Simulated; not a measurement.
# In3Ho3Mn3, revPBE: a self-consistent calculation at fixed positions

Program: an electronic-structure code (development build), plane waves with its own PAW datasets. The cell is a known structure type with other elements put in, then strained and with its atoms displaced. It was generated, and needn't be a real material.

## Input

Lengths are in Å, energies in eV and positions fractional. Keys for the starting density, mixing and convergence are left out.

```yaml
crystal:
  lattice:
    - [3.649758, 6.18243, -0.006932]
    - [-3.755325, 6.243379, 0.084355]
    - [-0.055614, 0.027232, 4.325354]
  atoms:
    - { symbol: In, position: [0.21797, 0.729135, 0.964022] }
    - { symbol: In, position: [0.72307, 0.007161, 0.002079] }
    - { symbol: In, position: [0.027582, 0.250111, 0.008693] }
    - { symbol: Ho, position: [0.547266, 0.42871, 0.497924] }
    - { symbol: Ho, position: [0.416271, 0.993953, 0.505773] }
    - { symbol: Ho, position: [0.986392, 0.557889, 0.478793] }
    - { symbol: Mn, position: [0.001439, 0.983438, 0.506795] }
    - { symbol: Mn, position: [0.342955, 0.311492, 0.060683] }
    - { symbol: Mn, position: [0.667678, 0.640473, 0.012066] }
kpoints:
  mp_grid: { grid: [3, 3, 4], shift: [0.5, 0.5, 0.0] }
magnetization:
  spin_polarized: false
scf:
  occupations: { method: fermi_dirac }
  lower_state_search: "off"
hamiltonian:
  pseudopotentials: { kind: paw }
  xc: revpbe
basis:
  ecutwfc: 420
```

## Result

- Free energy: -62490.4768 eV per cell, -6943.3863 eV per atom (its zero depends on the PAW datasets)
- Energy extrapolated to zero smearing: -62489.3654 eV per cell
- Valence electrons: 147
- k-points at the start of the run: 19
- Spin: not polarised

Electrons near each atom are the smooth valence density's integral over a sphere (radii in Å: In 1.40, Ho 1.40, Mn 1.40). The spheres may overlap, only waves up to 11 Å⁻¹ are summed, and the values aren't ionic charges.

| Atom | Electrons |
|---|---|
| In 1 | 11.59 |
| In 2 | 11.59 |
| In 3 | 11.63 |
| Ho 4 | 18.97 |
| Ho 5 | 18.97 |
| Ho 6 | 18.99 |
| Mn 7 | 14.25 |
| Mn 8 | 14.54 |
| Mn 9 | 14.27 |

Long-wave Fourier components of the smooth valence density, as its integral over the cell times exp(-iG·r), in electrons:

| h k l | d, Å | Re | Im |
|---|---|---|---|
| 0 1 0 | 6.406 | -6.07 | -2.05 |
| 1 0 0 | 6.314 | -4.53 | -3.87 |
| 1 1 0 | 6.212 | -6.93 | 1.54 |
| 0 0 1 | 4.324 | -8.94 | -5.37 |
| 1 -1 0 | 3.701 | 9.16 | -13.1 |
| 1 2 0 | 3.640 | 7.40 | 0.33 |
| 0 1 1 | 3.631 | -7.84 | 2.66 |
| 1 0 -1 | 3.593 | -1.28 | 0.86 |
| 2 1 0 | 3.589 | 4.64 | 3.15 |
| 1 1 1 | 3.569 | -1.34 | 8.03 |
| 1 0 1 | 3.543 | -2.06 | 2.80 |
| 0 1 -1 | 3.538 | 2.52 | -7.20 |
| 1 1 -1 | 3.529 | -6.45 | -4.90 |
| 0 2 0 | 3.203 | 26.5 | -0.88 |

This state isn't known to be the ground state.
